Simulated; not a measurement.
# N2Sb6, PBE: a self-consistent calculation at fixed positions

Program: an electronic-structure code (development build), plane waves with its own PAW datasets. The cell is a known structure type with other elements put in, at an estimated volume. It was generated, and needn't be a real material.

## Input

Lengths are in Å, energies in eV and positions fractional. Keys for the starting density, mixing and convergence are left out.

```yaml
crystal:
  lattice:
    - [5.103403, 0.0, 0.0]
    - [-2.551702, 4.419681, 0.0]
    - [0.0, 0.0, 9.048169]
  atoms:
    - { symbol: "N", position: [0.3333, 0.6667, 0.25] }
    - { symbol: "N", position: [0.6666, 0.3333, 0.75] }
    - { symbol: Sb, position: [0.0, 0.0, 0.25] }
    - { symbol: Sb, position: [0.0, 0.0, 0.75] }
    - { symbol: Sb, position: [0.3333, 0.6667, 0.5833] }
    - { symbol: Sb, position: [0.6666, 0.3333, 0.0833] }
    - { symbol: Sb, position: [0.3333, 0.6667, 0.9167] }
    - { symbol: Sb, position: [0.6667, 0.3334, 0.4167] }
kpoints:
  mp_grid: { grid: [4, 4, 2], shift: [0.0, 0.0, 0.0] }
magnetization:
  spin_polarized: false
scf:
  occupations: { method: gaussian, width: 0.2453 }
  lower_state_search: "off"
hamiltonian:
  pseudopotentials: { kind: paw }
  xc: pbe
basis:
  ecutwfc: 420
```

## Result

- Free energy: -39665.0147 eV per cell, -4958.1268 eV per atom (its zero depends on the PAW datasets)
- Energy extrapolated to zero smearing: -39664.8703 eV per cell
- Valence electrons: 100
- k-points at the start of the run: 20
- Spin: not polarised

Electrons near each atom are the smooth valence density's integral over a sphere (radii in Å: N 1.02, Sb 1.40). The spheres may overlap, only waves up to 11 Å⁻¹ are summed, and the values aren't ionic charges.

| Atom | Electrons |
|---|---|
| N 1 | 4.26 |
| N 2 | 4.26 |
| Sb 3 | 12.82 |
| Sb 4 | 12.82 |
| Sb 5 | 12.86 |
| Sb 6 | 12.86 |
| Sb 7 | 12.86 |
| Sb 8 | 12.86 |

Long-wave Fourier components of the smooth valence density, as its integral over the cell times exp(-iG·r), in electrons:

| h k l | d, Å | Re | Im |
|---|---|---|---|
| 0 0 2 | 4.524 | -8.49 | 0.00 |
| 0 1 0 | 4.420 | -4.19 | 0.00 |
| 1 -1 0 | 4.420 | -4.20 | -0.01 |
| 1 0 0 | 4.420 | -4.19 | 0.00 |
| 0 1 1 | 3.971 | -11.5 | 0.00 |
| 0 1 -1 | 3.971 | 11.5 | -0.01 |
| 1 -1 1 | 3.971 | -11.5 | 0.00 |
| 1 -1 -1 | 3.971 | 11.5 | 0.00 |
| 1 0 1 | 3.971 | 11.5 | 0.00 |
| 1 0 -1 | 3.971 | -11.5 | 0.00 |
| 0 1 2 | 3.162 | -24.0 | 0.00 |
| 0 1 -2 | 3.162 | -24.0 | 0.01 |
| 1 -1 2 | 3.162 | -24.0 | 0.00 |
| 1 -1 -2 | 3.162 | -24.0 | 0.00 |

This state isn't known to be the ground state.
